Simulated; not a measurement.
# Nb3MgPd4Si4, LDA: a self-consistent calculation at fixed positions

Program: an electronic-structure code (development build), plane waves with its own PAW datasets. The cell is a crystal's, with a point defect. It was generated, and needn't be a real material.

## Input

Lengths are in Å, energies in eV and positions fractional. Keys for the starting density, mixing and convergence are left out.

```yaml
crystal:
  lattice:
    - [6.263184, -0.011817, 0.022975]
    - [-0.007035, 3.771803, 0.005626]
    - [0.026362, 0.010842, 7.228956]
  atoms:
    - { symbol: Nb, position: [0.02103, 0.272833, 0.164564] }
    - { symbol: Mg, position: [0.496532, 0.806853, 0.632599] }
    - { symbol: Nb, position: [0.519506, 0.229612, 0.318284] }
    - { symbol: Nb, position: [0.982427, 0.799714, 0.784336] }
    - { symbol: Pd, position: [0.154214, 0.316711, 0.557345] }
    - { symbol: Pd, position: [0.345056, 0.711126, 0.046709] }
    - { symbol: Pd, position: [0.650078, 0.258748, 0.941573] }
    - { symbol: Pd, position: [0.844722, 0.802256, 0.412649] }
    - { symbol: Si, position: [0.757182, 0.205603, 0.643189] }
    - { symbol: Si, position: [0.76496, 0.777844, 0.128972] }
    - { symbol: Si, position: [0.241314, 0.262909, 0.851991] }
    - { symbol: Si, position: [0.238189, 0.752535, 0.369254] }
kpoints:
  mp_grid: { grid: [3, 5, 3], shift: [0.0, 0.0, 0.5] }
magnetization:
  spin_polarized: false
scf:
  occupations: { method: fermi_dirac }
  lower_state_search: "off"
hamiltonian:
  pseudopotentials: { kind: paw }
  xc: lda
basis:
  ecutwfc: 420
```

## Result

- Free energy: -45047.3577 eV per cell, -3753.9465 eV per atom (its zero depends on the PAW datasets)
- Energy extrapolated to zero smearing: -45047.2625 eV per cell
- Valence electrons: 137
- k-points at the start of the run: 23
- Spin: not polarised

Electrons near each atom are the smooth valence density's integral over a sphere (radii in Å: Nb 1.40, Mg 1.40, Pd 1.40, Si 1.40). The spheres may overlap, only waves up to 11 Å⁻¹ are summed, and the values aren't ionic charges.

| Atom | Electrons |
|---|---|
| Nb 1 | 11.54 |
| Mg 2 | 9.47 |
| Nb 3 | 11.47 |
| Nb 4 | 11.64 |
| Pd 5 | 17.98 |
| Pd 6 | 17.70 |
| Pd 7 | 17.76 |
| Pd 8 | 17.98 |
| Si 9 | 4.22 |
| Si 10 | 4.37 |
| Si 11 | 4.16 |
| Si 12 | 4.18 |

Long-wave Fourier components of the smooth valence density, as its integral over the cell times exp(-iG·r), in electrons:

| h k l | d, Å | Re | Im |
|---|---|---|---|
| 0 0 1 | 7.229 | -1.00 | -3.48 |
| 1 0 0 | 6.263 | 2.34 | 0.70 |
| 1 0 1 | 4.751 | -12.4 | 1.54 |
| 1 0 -1 | 4.716 | -16.3 | -1.59 |
| 0 1 0 | 3.772 | 0.86 | -1.28 |
| 0 0 2 | 3.614 | 18.4 | -0.72 |
| 0 1 1 | 3.348 | -7.50 | -2.27 |
| 0 1 -1 | 3.340 | -1.80 | -4.36 |
| 1 -1 0 | 3.236 | -1.05 | 9.73 |
| 1 1 0 | 3.226 | -0.58 | 11.4 |
| 1 0 2 | 3.140 | -31.8 | -5.64 |
| 2 0 0 | 3.131 | 6.00 | -1.97 |
| 1 0 -2 | 3.121 | 17.2 | -3.90 |
| 1 -1 1 | 2.955 | -24.4 | -7.01 |

This state isn't known to be the ground state.
